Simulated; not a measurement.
# Si2Y2, PBE: a self-consistent calculation at fixed positions

Program: an electronic-structure code (development build), plane waves with its own PAW datasets. The cell is a known structure type with other elements put in, then strained and with its atoms displaced. It was generated, and needn't be a real material.

## Input

Lengths are in Å, energies in eV and positions fractional. Keys for the starting density, mixing and convergence are left out.

```yaml
crystal:
  lattice:
    - [-4.020644, -0.036273, -0.002355]
    - [-0.042582, -4.553438, -0.051418]
    - [0.024542, 2.337183, 5.492998]
  atoms:
    - { symbol: Si, position: [0.759746, 0.044409, 0.153573] }
    - { symbol: Si, position: [0.258708, 0.994937, 0.843671] }
    - { symbol: "Y", position: [0.777477, 0.358465, 0.727503] }
    - { symbol: "Y", position: [0.20273, 0.652375, 0.258075] }
kpoints:
  mp_grid: { grid: [5, 4, 4], shift: [0.5, 0.5, 0.5] }
magnetization:
  spin_polarized: false
scf:
  occupations: { method: fermi_dirac, width: 0.0125 }
  lower_state_search: "off"
hamiltonian:
  pseudopotentials: { kind: paw }
  xc: pbe
basis:
  ecutwfc: 420
```

## Result

- Free energy: -8971.3396 eV per cell, -2242.8349 eV per atom (its zero depends on the PAW datasets)
- Energy extrapolated to zero smearing: -8971.3383 eV per cell
- Valence electrons: 30
- k-points at the start of the run: 40
- Spin: not polarised

Electrons near each atom are the smooth valence density's integral over a sphere (radii in Å: Si 1.40, Y 1.40). The spheres may overlap, only waves up to 11 Å⁻¹ are summed, and the values aren't ionic charges.

| Atom | Electrons |
|---|---|
| Si 1 | 3.22 |
| Si 2 | 3.22 |
| Y 3 | 8.84 |
| Y 4 | 8.85 |

Long-wave Fourier components of the smooth valence density, as its integral over the cell times exp(-iG·r), in electrons:

| h k l | d, Å | Re | Im |
|---|---|---|---|
| 0 0 1 | 5.466 | 1.49 | -0.05 |
| 0 1 -1 | 4.236 | -7.74 | 0.45 |
| 0 1 0 | 4.169 | -4.48 | -0.22 |
| 1 0 0 | 4.020 | 3.29 | 0.20 |
| 1 0 -1 | 3.240 | 8.52 | 0.34 |
| 1 0 1 | 3.237 | -8.87 | -1.33 |
| 1 1 -1 | 2.942 | -9.91 | 0.44 |
| 1 1 0 | 2.918 | 6.66 | 0.13 |
| 1 -1 1 | 2.891 | 6.19 | 0.78 |
| 0 1 -2 | 2.876 | 6.74 | -0.84 |
| 1 -1 0 | 2.870 | -9.18 | -0.88 |
| 0 1 1 | 2.814 | 8.82 | 0.02 |
| 0 0 2 | 2.733 | -9.73 | -0.83 |
| 1 1 -2 | 2.353 | -4.30 | 0.36 |

This state isn't known to be the ground state.
